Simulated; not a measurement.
# Sb8Sr4Zn4, PBE: a self-consistent calculation at fixed positions

Program: an electronic-structure code (development build), plane waves with its own PAW datasets. The cell is strained, with displaced atoms. It was generated, and needn't be a real material.

## Input

Lengths are in Å, energies in eV and positions fractional. Keys for the starting density, mixing and convergence are left out.

```yaml
crystal:
  lattice:
    - [22.465722, 0.053336, 0.013284]
    - [0.010112, 4.284141, 0.00163]
    - [0.00257, 0.001663, 4.340778]
  atoms:
    - { symbol: Sb, position: [0.323763, 0.238206, 0.760198] }
    - { symbol: Sb, position: [0.170958, 0.745729, 0.268745] }
    - { symbol: Sb, position: [0.834, 0.233916, 0.745072] }
    - { symbol: Sb, position: [0.676731, 0.737493, 0.262558] }
    - { symbol: Sb, position: [0.998402, 0.230873, 0.24343] }
    - { symbol: Sb, position: [0.498034, 0.789621, 0.747953] }
    - { symbol: Sb, position: [0.503105, 0.254337, 0.303011] }
    - { symbol: Sb, position: [0.991701, 0.744884, 0.771403] }
    - { symbol: Sr, position: [0.116405, 0.288678, 0.76409] }
    - { symbol: Sr, position: [0.380954, 0.747344, 0.205353] }
    - { symbol: Sr, position: [0.613574, 0.226147, 0.786738] }
    - { symbol: Sr, position: [0.885904, 0.735012, 0.287198] }
    - { symbol: Zn, position: [0.253625, 0.262344, 0.213414] }
    - { symbol: Zn, position: [0.257562, 0.755967, 0.750481] }
    - { symbol: Zn, position: [0.744493, 0.298209, 0.271354] }
    - { symbol: Zn, position: [0.751881, 0.758091, 0.795903] }
kpoints:
  mp_grid: { grid: [1, 4, 4], shift: [0.5, 0.5, 0.0] }
magnetization:
  spin_polarized: false
scf:
  occupations: { method: fermi_dirac }
  lower_state_search: "off"
hamiltonian:
  pseudopotentials: { kind: paw }
  xc: pbe
basis:
  ecutwfc: 420
```

## Result

- Free energy: -79336.3580 eV per cell, -4958.5224 eV per atom (its zero depends on the PAW datasets)
- Energy extrapolated to zero smearing: -79336.3246 eV per cell
- Valence electrons: 208
- k-points at the start of the run: 8
- Spin: not polarised

Electrons near each atom are the smooth valence density's integral over a sphere (radii in Å: Sb 1.40, Sr 1.40, Zn 1.40). The spheres may overlap, only waves up to 11 Å⁻¹ are summed, and the values aren't ionic charges.

| Atom | Electrons |
|---|---|
| Sb 1 | 13.36 |
| Sb 2 | 13.19 |
| Sb 3 | 13.20 |
| Sb 4 | 13.31 |
| Sb 5 | 13.13 |
| Sb 6 | 13.17 |
| Sb 7 | 13.17 |
| Sb 8 | 13.15 |
| Sr 9 | 8.07 |
| Sr 10 | 8.08 |
| Sr 11 | 8.10 |
| Sr 12 | 8.14 |
| Zn 13 | 11.27 |
| Zn 14 | 11.27 |
| Zn 15 | 11.27 |
| Zn 16 | 11.19 |

Long-wave Fourier components of the smooth valence density, as the integral over the cell of the density times exp(-iG·r), in electrons:

| h k l | d, Å | Re | Im |
|---|---|---|---|
| 1 0 0 | 22.465 | 0.29 | 0.48 |
| 2 0 0 | 11.233 | -17.0 | 3.24 |
| 3 0 0 | 7.489 | 2.73 | 4.63 |
| 4 0 0 | 5.616 | 44.0 | 0.92 |
| 5 0 0 | 4.493 | -9.62 | 4.68 |
| 0 0 1 | 4.341 | 2.45 | 0.75 |
| 0 1 0 | 4.284 | 0.11 | 0.50 |
| 1 0 1 | 4.263 | 3.00 | -3.39 |
| 1 0 -1 | 4.261 | 0.84 | -2.57 |
| 1 1 0 | 4.212 | -4.11 | -0.36 |
| 1 -1 0 | 4.205 | -2.25 | -1.70 |
| 2 0 1 | 4.051 | -19.6 | 2.32 |
| 2 0 -1 | 4.047 | 10.9 | -0.43 |
| 2 1 0 | 4.009 | 14.6 | 1.10 |

This state isn't known to be the ground state.
